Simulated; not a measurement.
# SmCl2, PBE +U: a self-consistent calculation at fixed positions

Program: an electronic-structure code (development build), plane waves with its own PAW datasets. The cell is a known structure type with other elements put in, at an estimated volume. It was generated, and needn't be a real material.

## Input

Lengths are in Å, energies in eV and positions fractional. Keys for the starting density, mixing and convergence are left out.

```yaml
crystal:
  lattice:
    - [0.0, 3.45802202, 3.45802202]
    - [3.45802202, 0.0, 3.45802202]
    - [3.45802202, 3.45802202, 0.0]
  atoms:
    - { symbol: Sm, position: [0.0, 0.0, 0.0], spin: 6.0 }
    - { symbol: Cl, position: [0.25, 0.25, 0.25] }
    - { symbol: Cl, position: [0.75, 0.75, 0.75] }
kpoints:
  mp_grid: { grid: [5, 5, 5], shift: [0.0, 0.0, 0.0] }
magnetization:
  spin_polarized: true
scf:
  occupations: { method: gaussian, width: 0.0154 }
hamiltonian:
  pseudopotentials: { kind: paw }
  xc: pbe
  hubbard:
    projectors: all-electron-ortho-atomic
    sites: [{ species: Sm, l: f, u_eff: 4.62 }]
basis:
  ecutwfc: 420
```

## Result

- Free energy: -10410.3810 eV per cell, -3470.1270 eV per atom (its zero depends on the PAW datasets)
- Energy extrapolated to zero smearing: -10410.3810 eV per cell
- Valence electrons: 30
- k-points at the start of the run: 10
- Spin: collinear
- Total spin moment of the cell: about 6.0 μB

Electrons near each atom are the smooth valence density's integral over a sphere (radii in Å: Sm 1.40, Cl 1.28). The spheres may overlap, only waves up to 11 Å⁻¹ are summed, and the values aren't ionic charges. The spin moments are the program's own, from other spheres that don't overlap.

| Atom | Electrons | Spin moment, μB |
|---|---|---|
| Sm 1 | 13.75 | 5.88 |
| Cl 2 | 6.27 | -0.01 |
| Cl 3 | 6.27 | -0.01 |

Eigenvalues of the Hubbard occupation matrices (spin up; spin down):

- Sm 1 4f: 0.01 0.99 0.99 0.99 1.00 1.00 1.00; 0.00 0.00 0.00 0.00 0.00 0.00 0.01

Long-wave Fourier components of the smooth valence density, as the integral over the cell of the density times exp(-iG·r), in electrons:

| h k l | d, Å | Re | Im |
|---|---|---|---|
| 0 0 1 | 3.993 | 11.0 | 0.00 |
| 0 1 0 | 3.993 | 11.0 | 0.00 |
| 1 0 0 | 3.993 | 11.0 | 0.00 |
| 1 1 1 | 3.993 | 11.0 | 0.00 |
| 0 1 1 | 3.458 | 1.49 | 0.00 |
| 1 0 1 | 3.458 | 1.49 | 0.00 |
| 1 1 0 | 3.458 | 1.49 | 0.00 |
| 0 1 -1 | 2.445 | 12.1 | 0.00 |
| 1 0 -1 | 2.445 | 12.1 | 0.00 |
| 1 1 2 | 2.445 | 12.1 | 0.00 |
| 1 2 1 | 2.445 | 12.1 | 0.00 |
| 1 -1 0 | 2.445 | 12.1 | 0.00 |
| 2 1 1 | 2.445 | 12.1 | 0.00 |
| 0 1 2 | 2.085 | 5.70 | 0.00 |

This state isn't known to be the ground state. An open f shell has many self-consistent states, and a run often ends in a higher one.
